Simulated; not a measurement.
# Se2H3, r2SCAN: a self-consistent calculation at fixed positions

Program: an electronic-structure code (development build), plane waves with its own PAW datasets. The cell is a crystal's, with a point defect. It was generated, and needn't be a real material.

## Input

Lengths are in Å, energies in eV and positions fractional. Keys for the starting density, mixing and convergence are left out.

```yaml
crystal:
  lattice:
    - [-3.085201, 0.018146, 3.010548]
    - [3.103028, -0.082883, 3.028375]
    - [-0.101028, 5.945915, -0.064737]
  atoms:
    - { symbol: Se, position: [0.035402, 0.998744, 0.001625] }
    - { symbol: Se, position: [0.507112, 0.516889, 0.509127] }
    - { symbol: H, position: [0.980244, 0.494501, 0.249584] }
    - { symbol: H, position: [0.980239, 0.475351, 0.760134] }
    - { symbol: H, position: [0.523975, 0.001168, 0.234995] }
kpoints:
  mp_grid: { grid: [4, 4, 3], shift: [0.0, 0.0, 0.0] }
magnetization:
  spin_polarized: false
scf:
  occupations: { method: gaussian, width: 0.1328 }
  lower_state_search: "off"
hamiltonian:
  pseudopotentials: { kind: paw }
  xc: r2scan
basis:
  ecutwfc: 500
```

## Result

- Free energy: -10996.0624 eV per cell, -2199.2125 eV per atom (its zero depends on the PAW datasets)
- Energy extrapolated to zero smearing: -10996.0331 eV per cell
- Valence electrons: 35
- k-points at the start of the run: 26
- Spin: not polarised

Electrons near each atom are the smooth valence density's integral over a sphere (radii in Å: Se 1.40, H 0.66). The spheres may overlap, only waves up to 11 Å⁻¹ are summed, and the values aren't ionic charges.

| Atom | Electrons |
|---|---|
| Se 1 | 14.49 |
| Se 2 | 14.48 |
| H 3 | 0.39 |
| H 4 | 0.39 |
| H 5 | 0.38 |

Long-wave Fourier components of the smooth valence density, as its integral over the cell times exp(-iG·r), in electrons:

| h k l | d, Å | Re | Im |
|---|---|---|---|
| 0 0 1 | 5.942 | 0.15 | -0.17 |
| 0 1 0 | 4.332 | -0.65 | 1.31 |
| 1 0 0 | 4.309 | 0.42 | -1.96 |
| 0 1 -1 | 3.567 | 23.7 | 0.25 |
| 1 0 1 | 3.502 | 23.2 | -3.30 |
| 1 0 -1 | 3.476 | 23.1 | -2.92 |
| 0 1 1 | 3.438 | 23.2 | -2.54 |
| 1 -1 0 | 3.093 | 20.0 | -1.81 |
| 1 1 0 | 3.019 | 19.7 | -4.13 |
| 0 0 2 | 2.971 | 19.7 | -1.49 |
| 1 -1 1 | 2.781 | -0.36 | -2.00 |
| 1 1 -1 | 2.715 | -0.36 | -1.56 |
| 1 -1 -1 | 2.707 | -0.25 | -3.79 |
| 1 1 1 | 2.668 | 0.00 | 0.29 |

This state isn't known to be the ground state.
